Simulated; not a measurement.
# Ti2Ir2, LDA: a self-consistent calculation at fixed positions

Program: an electronic-structure code (development build), plane waves with its own PAW datasets. The cell is strained, with displaced atoms. It was generated, and needn't be a real material.

## Input

Lengths are in Å, energies in eV and positions fractional. Keys for the starting density, mixing and convergence are left out.

```yaml
crystal:
  lattice:
    - [4.194144, -0.002071, 0.109578]
    - [-0.002071, 4.303729, -0.005754]
    - [0.091942, -0.004828, 3.550401]
  atoms:
    - { symbol: Ti, position: [0.978549, 0.519749, 0.46154] }
    - { symbol: Ti, position: [0.528133, 0.989402, 0.46838] }
    - { symbol: Ir, position: [0.992333, 0.009399, 0.022235] }
    - { symbol: Ir, position: [0.445929, 0.510308, 0.951991] }
kpoints:
  mp_grid: { grid: [4, 4, 5], shift: [0.0, 0.0, 0.5] }
magnetization:
  spin_polarized: false
scf:
  occupations: { method: cold, width: 0.023 }
  lower_state_search: "off"
hamiltonian:
  pseudopotentials: { kind: paw }
  xc: lda
basis:
  ecutwfc: 420
```

## Result

- Free energy: -28229.9477 eV per cell, -7057.4869 eV per atom (its zero depends on the PAW datasets)
- Energy extrapolated to zero smearing: -28229.9478 eV per cell
- Valence electrons: 58
- k-points at the start of the run: 42
- Spin: not polarised

Electrons near each atom are the smooth valence density's integral over a sphere (radii in Å: Ti 1.40, Ir 1.40). The spheres may overlap, only waves up to 11 Å⁻¹ are summed, and the values aren't ionic charges.

| Atom | Electrons |
|---|---|
| Ti 1 | 11.09 |
| Ti 2 | 11.10 |
| Ir 3 | 16.03 |
| Ir 4 | 15.99 |

Long-wave Fourier components of the smooth valence density, as the integral over the cell of the density times exp(-iG·r), in electrons:

| h k l | d, Å | Re | Im |
|---|---|---|---|
| 0 1 0 | 4.304 | 0.05 | 1.83 |
| 1 0 0 | 4.190 | 0.78 | -0.83 |
| 0 0 1 | 3.547 | 6.29 | -1.82 |
| 1 -1 0 | 3.003 | 4.96 | 4.95 |
| 1 1 0 | 3.001 | 5.02 | 3.37 |
| 1 0 1 | 2.779 | 2.27 | -8.73 |
| 0 1 -1 | 2.741 | 0.18 | 2.49 |
| 0 1 1 | 2.733 | 0.26 | -4.92 |
| 1 0 -1 | 2.640 | -0.57 | -0.33 |
| 1 -1 1 | 2.338 | 23.6 | 6.98 |
| 1 1 1 | 2.332 | 24.5 | 4.81 |
| 1 1 -1 | 2.252 | 24.3 | -2.22 |
| 1 -1 -1 | 2.249 | 23.9 | 0.14 |
| 0 2 0 | 2.152 | 23.1 | -2.18 |

This state isn't known to be the ground state.
